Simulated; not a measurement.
# Ge2Fe2O6, PBE +U: a self-consistent calculation at fixed positions

Program: an electronic-structure code (development build), plane waves with its own PAW datasets. The cell is a known structure type with other elements put in, then strained and with its atoms displaced. It was generated, and needn't be a real material.

## Input

Lengths are in Å, energies in eV and positions fractional. Keys for the starting density, mixing and convergence are left out.

```yaml
crystal:
  lattice:
    - [3.196554, -0.006545, -0.036161]
    - [-1.603945, 2.71985, 0.028014]
    - [-0.132328, 0.041974, 11.798648]
  atoms:
    - { symbol: Ge, position: [0.004889, 0.986633, 0.994428] }
    - { symbol: Ge, position: [0.986835, 0.997832, 0.5048] }
    - { symbol: Fe, position: [0.648159, 0.329642, 0.245363], spin: 4.0 }
    - { symbol: Fe, position: [0.306987, 0.654069, 0.748344], spin: 4.0 }
    - { symbol: O, position: [0.64415, 0.317995, 0.083297] }
    - { symbol: O, position: [0.351264, 0.68314, 0.583014] }
    - { symbol: O, position: [0.694823, 0.305319, 0.414923] }
    - { symbol: O, position: [0.305313, 0.640121, 0.908965] }
    - { symbol: O, position: [0.011826, 0.983932, 0.255028] }
    - { symbol: O, position: [0.988124, 0.009789, 0.755485] }
kpoints:
  mp_grid: { grid: [7, 7, 2], shift: [0.0, 0.5, 0.5] }
magnetization:
  spin_polarized: true
scf:
  occupations: { method: gaussian, width: 0.0419 }
  lower_state_search: full
hamiltonian:
  pseudopotentials: { kind: paw }
  xc: pbe
  hubbard:
    projectors: all-electron-ortho-atomic
    sites: [{ species: Fe, l: d, u_eff: 6.34 }]
basis:
  ecutwfc: 420
```

## Result

- Free energy: -20944.8090 eV per cell, -2094.4809 eV per atom (its zero depends on the PAW datasets)
- Energy extrapolated to zero smearing: -20944.8083 eV per cell
- Valence electrons: 96
- k-points at the start of the run: 49
- Spin: collinear
- Total spin moment of the cell: about 0.0 μB

Electrons near each atom are the smooth valence density's integral over a sphere (radii in Å: Ge 1.40, Fe 1.40, O 0.95). The spheres may overlap, only waves up to 11 Å⁻¹ are summed, and the values aren't ionic charges. The spin moments are the program's own, from other spheres that don't overlap.

| Atom | Electrons | Spin moment, μB |
|---|---|---|
| Ge 1 | 13.15 | 0.00 |
| Ge 2 | 13.27 | 0.00 |
| Fe 3 | 16.92 | -2.95 |
| Fe 4 | 16.98 | 2.96 |
| O 5 | 5.70 | 0.03 |
| O 6 | 5.73 | -0.02 |
| O 7 | 5.67 | 0.02 |
| O 8 | 5.72 | -0.03 |
| O 9 | 5.89 | -0.01 |
| O 10 | 5.90 | 0.03 |

Long-wave Fourier components of the smooth valence density, as its integral over the cell times exp(-iG·r), in electrons:

| h k l | d, Å | Re | Im |
|---|---|---|---|
| 0 0 1 | 11.796 | 0.18 | 1.05 |
| 0 0 2 | 5.898 | -4.88 | 0.08 |
| 0 0 3 | 3.932 | -1.35 | 1.97 |
| 0 0 4 | 2.949 | 40.3 | 0.19 |
| 1 -1 0 | 2.760 | 6.55 | -0.63 |
| 1 0 0 | 2.750 | 8.52 | -0.99 |
| 0 1 0 | 2.716 | 7.72 | -0.15 |
| 1 -1 -1 | 2.701 | 27.7 | -2.32 |
| 1 0 -1 | 2.687 | -25.4 | -4.78 |
| 1 -1 1 | 2.673 | -25.4 | -3.61 |
| 1 0 1 | 2.669 | 24.9 | 1.74 |
| 0 1 1 | 2.651 | -25.9 | -1.33 |
| 0 1 -1 | 2.643 | 23.6 | 0.80 |
| 1 -1 -2 | 2.522 | 16.2 | 1.06 |

This state isn't known to be the ground state.
